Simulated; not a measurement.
# PbGeS4Li2, a composed functional: a self-consistent calculation at fixed positions

Program: an electronic-structure code (development build), plane waves with its own PAW datasets. The cell is a slab in vacuum. It was generated, and needn't be a real material.

## Input

Lengths are in Å, energies in eV and positions fractional. Keys for the starting density, mixing and convergence are left out.

```yaml
crystal:
  lattice:
    - [5.956816, 0.0, 0.0]
    - [-2.632722, 5.665251, 0.0]
    - [0.0, 0.0, 20.8716327]
  atoms:
    - { symbol: Pb, position: [0.718213, 0.235929, 0.53438296] }
    - { symbol: Ge, position: [0.434856, 0.537454, 0.41770558] }
    - { symbol: S, position: [0.428759, 0.199943, 0.40725132] }
    - { symbol: S, position: [0.084831, 0.54689, 0.426727] }
    - { symbol: S, position: [0.646378, 0.728148, 0.49328234] }
    - { symbol: S, position: [0.215958, 0.155455, 0.56597729] }
    - { symbol: Li, position: [0.068074, 0.891978, 0.46816889] }
    - { symbol: Li, position: [0.412416, 0.599681, 0.59274868] }
kpoints:
  mp_grid: { grid: [4, 3, 1], shift: [0.5, 0.5, 0.0] }
magnetization:
  spin_polarized: false
scf:
  occupations: { method: fermi_dirac }
  lower_state_search: "off"
hamiltonian:
  pseudopotentials: { kind: paw }
  xc:
    exchange: { pbe: { weight: 1.0, kappa: 0.774, mu: 0.2076 } }
    correlation: pbe
efield:
  axis: 3
  dipole_correction: true
basis:
  ecutwfc: 420
```

## Result

- Free energy: -20183.3962 eV per cell, -2522.9245 eV per atom (its zero depends on the PAW datasets)
- Energy extrapolated to zero smearing: -20183.3914 eV per cell
- Valence electrons: 58
- k-points at the start of the run: 6
- Spin: not polarised

Electrons near each atom are the smooth valence density's integral over a sphere (radii in Å: Pb 1.40, Ge 1.40, S 1.32, Li 1.40). The spheres may overlap, only waves up to 11 Å⁻¹ are summed, and the values aren't ionic charges.

| Atom | Electrons |
|---|---|
| Pb 1 | 11.76 |
| Ge 2 | 13.54 |
| S 3 | 5.31 |
| S 4 | 5.35 |
| S 5 | 5.50 |
| S 6 | 5.16 |
| Li 7 | 2.87 |
| Li 8 | 2.43 |

Long-wave Fourier components of the smooth valence density, as its integral over the cell times exp(-iG·r), in electrons:

| h k l | d, Å | Re | Im |
|---|---|---|---|
| 0 0 1 | 20.872 | -52.4 | -6.69 |
| 0 0 2 | 10.436 | 37.5 | 10.6 |
| 0 0 3 | 6.957 | -18.6 | -10.3 |
| 0 1 0 | 5.665 | -11.8 | -8.27 |
| 0 1 1 | 5.467 | 13.3 | 14.5 |
| 0 1 -1 | 5.467 | 6.65 | 0.39 |
| 1 0 0 | 5.402 | -14.8 | -1.80 |
| 1 0 1 | 5.230 | 8.58 | 4.70 |
| 1 0 -1 | 5.230 | 17.1 | -4.31 |
| 0 0 4 | 5.218 | 1.33 | 6.04 |
| 1 -1 0 | 5.138 | 5.26 | 2.81 |
| 1 -1 1 | 4.989 | -3.02 | -5.76 |
| 1 -1 -1 | 4.989 | -5.15 | 0.80 |
| 0 1 2 | 4.979 | -11.7 | -17.4 |

This state isn't known to be the ground state.
